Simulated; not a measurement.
# BaFeO3, PBE0: a self-consistent calculation at fixed positions

Program: an electronic-structure code (development build), plane waves with its own PAW datasets. The cell is a known structure type with other elements put in, at an estimated volume. It was generated, and needn't be a real material.

## Input

Lengths are in Å, energies in eV and positions fractional. Keys for the starting density, mixing and convergence are left out.

```yaml
crystal:
  lattice:
    - [-3.91336271, 0.0, 0.0]
    - [0.0, -2.78486286, 2.79222339]
    - [0.0, 2.78486286, 2.79222339]
  atoms:
    - { symbol: Ba, position: [0.0, 0.0, 0.0] }
    - { symbol: Fe, position: [0.5, 0.5169, 0.5169], spin: 4.0 }
    - { symbol: O, position: [0.0, 0.401, 0.401] }
    - { symbol: O, position: [0.5, 0.9926, 0.5046] }
    - { symbol: O, position: [0.5, 0.5046, 0.9926] }
kpoints:
  mp_grid: { grid: [3, 3, 3], shift: [0, 0, 0] }
magnetization:
  spin_polarized: true
scf:
  occupations: { method: fermi_dirac, width: 0.0613 }
  lower_state_search: full
hamiltonian:
  pseudopotentials: { kind: paw }
  xc: pbe0
basis:
  ecutwfc: 420
```

## Result

- Free energy: -12135.5826 eV per cell, -2427.1165 eV per atom (its zero depends on the PAW datasets)
- Energy extrapolated to zero smearing: -12135.5825 eV per cell
- Valence electrons: 44
- Spin: collinear
- Total spin moment of the cell: about 4.0 μB

Electrons near each atom are the smooth valence density's integral over a sphere (radii in Å: Ba 1.40, Fe 1.40, O 0.95). The spheres may overlap, only waves up to 11 Å⁻¹ are summed, and the values aren't ionic charges. The spin moments are the program's own, from other spheres that don't overlap.

| Atom | Electrons | Spin moment, μB |
|---|---|---|
| Ba 1 | 7.56 | 0.00 |
| Fe 2 | 16.00 | 3.53 |
| O 3 | 5.69 | 0.01 |
| O 4 | 5.69 | 0.05 |
| O 5 | 5.69 | 0.05 |

Long-wave Fourier components of the smooth valence density, as the integral over the cell of the density times exp(-iG·r), in electrons:

| h k l | d, Å | Re | Im |
|---|---|---|---|
| 0 0 1 | 3.944 | -11.5 | -1.25 |
| 0 1 0 | 3.944 | -11.5 | -1.25 |
| 1 0 0 | 3.913 | -12.5 | 0.00 |
| 0 1 1 | 2.792 | 6.20 | 1.66 |
| 0 1 -1 | 2.785 | 9.32 | 0.00 |
| 1 0 1 | 2.778 | 10.0 | -3.96 |
| 1 0 -1 | 2.778 | 10.0 | 3.96 |
| 1 1 0 | 2.778 | 10.0 | -3.96 |
| 1 -1 0 | 2.778 | 10.0 | 3.96 |
| 1 1 1 | 2.273 | 0.88 | 5.53 |
| 1 -1 -1 | 2.273 | 0.88 | -5.53 |
| 1 1 -1 | 2.269 | 3.05 | 0.00 |
| 1 -1 1 | 2.269 | 3.04 | 0.00 |
| 0 0 2 | 1.972 | 15.7 | 1.19 |

This state isn't known to be the ground state. A hybrid can settle in a wrong state on a partly filled d or f shell, so these values are doubtful.
